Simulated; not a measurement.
# CH3Cl, a composed functional: a self-consistent calculation at fixed positions

Program: an electronic-structure code (development build), plane waves with its own PAW datasets. The system is an isolated atom, molecule or cluster in a periodic box.

## Input

Lengths are in Å, energies in eV and positions fractional. Keys for the starting density, mixing and convergence are left out.

```yaml
crystal:
  lattice:
    - [10.552169, 0.0, 0.0]
    - [0.0, 9.991545, 0.0]
    - [0.0, 0.0, 10.010773]
  atoms:
    - { symbol: C, position: [0.535035676, 0.495113808, 0.516214328] }
    - { symbol: H, position: [0.521420949, 0.506814256, 0.41176267] }
    - { symbol: H, position: [0.609363479, 0.433016619, 0.535913594] }
    - { symbol: Cl, position: [0.390636521, 0.412555084, 0.58823733] }
    - { symbol: H, position: [0.535424885, 0.587444916, 0.570490664] }
kpoints:
  mp_grid: { grid: [1, 1, 1], shift: [0, 0, 0] }
magnetization:
  spin_polarized: false
scf:
  occupations: { method: gaussian, width: 0.0107 }
hamiltonian:
  pseudopotentials: { kind: paw }
  xc:
    exchange: pbe
    correlation: pbe
    exx: [{ coeff: 0.199, omega: 1.077 }, { coeff: 0.056 }]
basis:
  ecutwfc: 420
```

## Result

- Free energy: -1379.4569 eV per cell, -275.8914 eV per atom (its zero depends on the PAW datasets)
- Valence electrons: 14
- k-points at the start of the run: 1
- Spin: not polarised

Electrons near each atom are the smooth valence density's integral over a sphere (radii in Å: C 1.06, H 0.66, Cl 1.28). The spheres may overlap, only waves up to 11 Å⁻¹ are summed, and the values aren't ionic charges.

| Atom | Electrons |
|---|---|
| C 1 | 4.50 |
| H 2 | 0.91 |
| H 3 | 0.97 |
| Cl 4 | 6.25 |
| H 5 | 0.90 |

Long-wave Fourier components of the smooth valence density, as its integral over the cell times exp(-iG·r), in electrons:

| h k l | d, Å | Re | Im |
|---|---|---|---|
| 1 0 0 | 10.552 | -11.5 | -2.58 |
| 0 0 1 | 10.011 | -12.0 | 4.04 |
| 0 1 0 | 9.992 | -12.0 | -3.48 |
| 1 0 1 | 7.263 | 11.7 | -1.19 |
| 1 0 -1 | 7.263 | 7.98 | 4.84 |
| 1 1 0 | 7.255 | 7.97 | 4.34 |
| 1 -1 0 | 7.255 | 11.9 | -0.63 |
| 0 1 1 | 7.072 | 12.0 | -0.44 |
| 0 1 -1 | 7.072 | 8.70 | 6.03 |
| 1 1 1 | 5.875 | -9.74 | -1.83 |
| 1 1 -1 | 5.875 | -4.39 | -4.66 |
| 1 -1 1 | 5.875 | -10.4 | 4.13 |
| 1 -1 -1 | 5.875 | -9.82 | -2.68 |
| 2 0 0 | 5.276 | 5.83 | 2.76 |

This state isn't known to be the ground state.
